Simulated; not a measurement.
# N6CdPt, B3LYP: a self-consistent calculation at fixed positions

Program: an electronic-structure code (development build), plane waves with its own PAW datasets. The cell is a known structure type with other elements put in, at an estimated volume. It was generated, and needn't be a real material.

## Input

Lengths are in Å, energies in eV and positions fractional. Keys for the starting density, mixing and convergence are left out.

```yaml
crystal:
  lattice:
    - [4.73191, 0.0, 0.0]
    - [-2.365955, 4.097956, 0.0]
    - [-2.365955, 1.365985, 4.506622]
  atoms:
    - { symbol: "N", position: [0.248, 0.085, 0.787] }
    - { symbol: "N", position: [0.915, 0.376, 0.787] }
    - { symbol: "N", position: [0.624, 0.752, 0.787] }
    - { symbol: "N", position: [0.752, 0.915, 0.213] }
    - { symbol: "N", position: [0.085, 0.624, 0.213] }
    - { symbol: "N", position: [0.376, 0.248, 0.213] }
    - { symbol: Cd, position: [0.5, 0.5, 0.5] }
    - { symbol: Pt, position: [0.0, 0.0, 0.0] }
kpoints:
  mp_grid: { grid: [3, 3, 3], shift: [0, 0, 0] }
magnetization:
  spin_polarized: false
scf:
  occupations: { method: fermi_dirac }
hamiltonian:
  pseudopotentials: { kind: paw }
  xc: b3lyp
basis:
  ecutwfc: 420
```

## Result

The hybrid ran on the mesh above. Its free energy and density were then corrected to a 5×5×4 mesh, by adding the change that a BLYP run showed between the two meshes.

- Free energy: -23087.6535 eV per cell, -2885.9567 eV per atom (its zero depends on the PAW datasets)
- Valence electrons: 68
- k-points at the start of the run: 6
- Spin: not polarised

Electrons near each atom are the smooth valence density's integral over a sphere (radii in Å: N 1.02, Cd 1.40, Pt 1.40). The spheres may overlap, only waves up to 11 Å⁻¹ are summed, and the values aren't ionic charges.

| Atom | Electrons |
|---|---|
| N 1 | 4.88 |
| N 2 | 4.88 |
| N 3 | 4.88 |
| N 4 | 4.88 |
| N 5 | 4.88 |
| N 6 | 4.88 |
| Cd 7 | 19.63 |
| Pt 8 | 20.04 |

Long-wave Fourier components of the smooth valence density, as its integral over the cell times exp(-iG·r), in electrons:

| h k l | d, Å | Re | Im |
|---|---|---|---|
| 0 0 1 | 4.507 | 3.17 | 0.00 |
| 1 0 0 | 3.922 | -1.41 | 0.00 |
| 1 -1 -1 | 3.922 | -1.41 | 0.00 |
| 0 1 0 | 3.922 | -1.41 | 0.00 |
| 1 0 -1 | 3.504 | 28.2 | 0.00 |
| 0 1 1 | 3.504 | 28.2 | 0.00 |
| 1 -1 0 | 3.504 | 28.2 | 0.00 |
| 1 0 1 | 2.607 | 20.3 | 0.00 |
| 1 -1 -2 | 2.607 | 20.3 | 0.00 |
| 0 1 -1 | 2.607 | 20.3 | 0.00 |
| 2 -1 -1 | 2.366 | 11.6 | 0.00 |
| 1 1 0 | 2.366 | 11.6 | 0.00 |
| 1 -2 -1 | 2.366 | 11.6 | 0.00 |
| 0 1 2 | 2.257 | -3.19 | 0.00 |

This state isn't known to be the ground state.
